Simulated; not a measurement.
# Al2H5, r2SCAN: a self-consistent calculation at fixed positions

Program: an electronic-structure code (development build), plane waves with its own PAW datasets. The cell is a crystal's, with a point defect. It was generated, and needn't be a real material.

## Input

Lengths are in Å, energies in eV and positions fractional. Keys for the starting density, mixing and convergence are left out.

```yaml
crystal:
  lattice:
    - [2.234839, 4.021399, -0.00397]
    - [-2.230868, 4.019106, 0.026801]
    - [-0.02858, -2.668492, 4.037116]
  atoms:
    - { symbol: Al, position: [0.00482, 0.995308, 0.995321] }
    - { symbol: Al, position: [0.497299, 0.498599, 0.501201] }
    - { symbol: H, position: [0.879283, 0.619398, 0.747289] }
    - { symbol: H, position: [0.25387, 0.881398, 0.756559] }
    - { symbol: H, position: [0.124835, 0.376939, 0.249733] }
    - { symbol: H, position: [0.750142, 0.114367, 0.245204] }
    - { symbol: H, position: [0.373168, 0.752778, 0.250101] }
kpoints:
  mp_grid: { grid: [5, 5, 5], shift: [0.5, 0.0, 0.5] }
magnetization:
  spin_polarized: false
scf:
  occupations: { method: fermi_dirac }
  lower_state_search: "off"
hamiltonian:
  pseudopotentials: { kind: paw }
  xc: r2scan
basis:
  ecutwfc: 500
```

## Result

- Free energy: -1159.6566 eV per cell, -165.6652 eV per atom (its zero depends on the PAW datasets)
- Energy extrapolated to zero smearing: -1159.6361 eV per cell
- Valence electrons: 11
- k-points at the start of the run: 63
- Spin: not polarised

Electrons near each atom are the smooth valence density's integral over a sphere (radii in Å: Al 1.40, H 0.66). The spheres may overlap, only waves up to 11 Å⁻¹ are summed, and the values aren't ionic charges.

| Atom | Electrons |
|---|---|
| Al 1 | 2.18 |
| Al 2 | 2.16 |
| H 3 | 0.70 |
| H 4 | 0.72 |
| H 5 | 0.71 |
| H 6 | 0.70 |
| H 7 | 0.73 |

Long-wave Fourier components of the smooth valence density, as its integral over the cell times exp(-iG·r), in electrons:

| h k l | d, Å | Re | Im |
|---|---|---|---|
| 0 0 1 | 4.044 | 0.05 | -0.81 |
| 1 1 -1 | 3.810 | -0.64 | 0.51 |
| 0 1 0 | 3.731 | 0.05 | 0.84 |
| 1 0 0 | 3.708 | 0.61 | -0.63 |
| 1 1 0 | 3.360 | 1.35 | -0.55 |
| 1 0 -1 | 3.298 | 1.33 | -0.60 |
| 0 1 -1 | 3.260 | 2.61 | 0.06 |
| 1 1 -2 | 2.415 | -0.02 | 0.45 |
| 0 1 1 | 2.412 | -0.98 | -0.02 |
| 1 0 1 | 2.385 | -0.05 | 0.44 |
| 2 1 -1 | 2.299 | -1.64 | -0.60 |
| 1 2 -1 | 2.297 | -1.27 | 0.48 |
| 1 -1 0 | 2.233 | -1.25 | 0.44 |
| 1 1 1 | 2.083 | 0.47 | -0.41 |

This state isn't known to be the ground state.
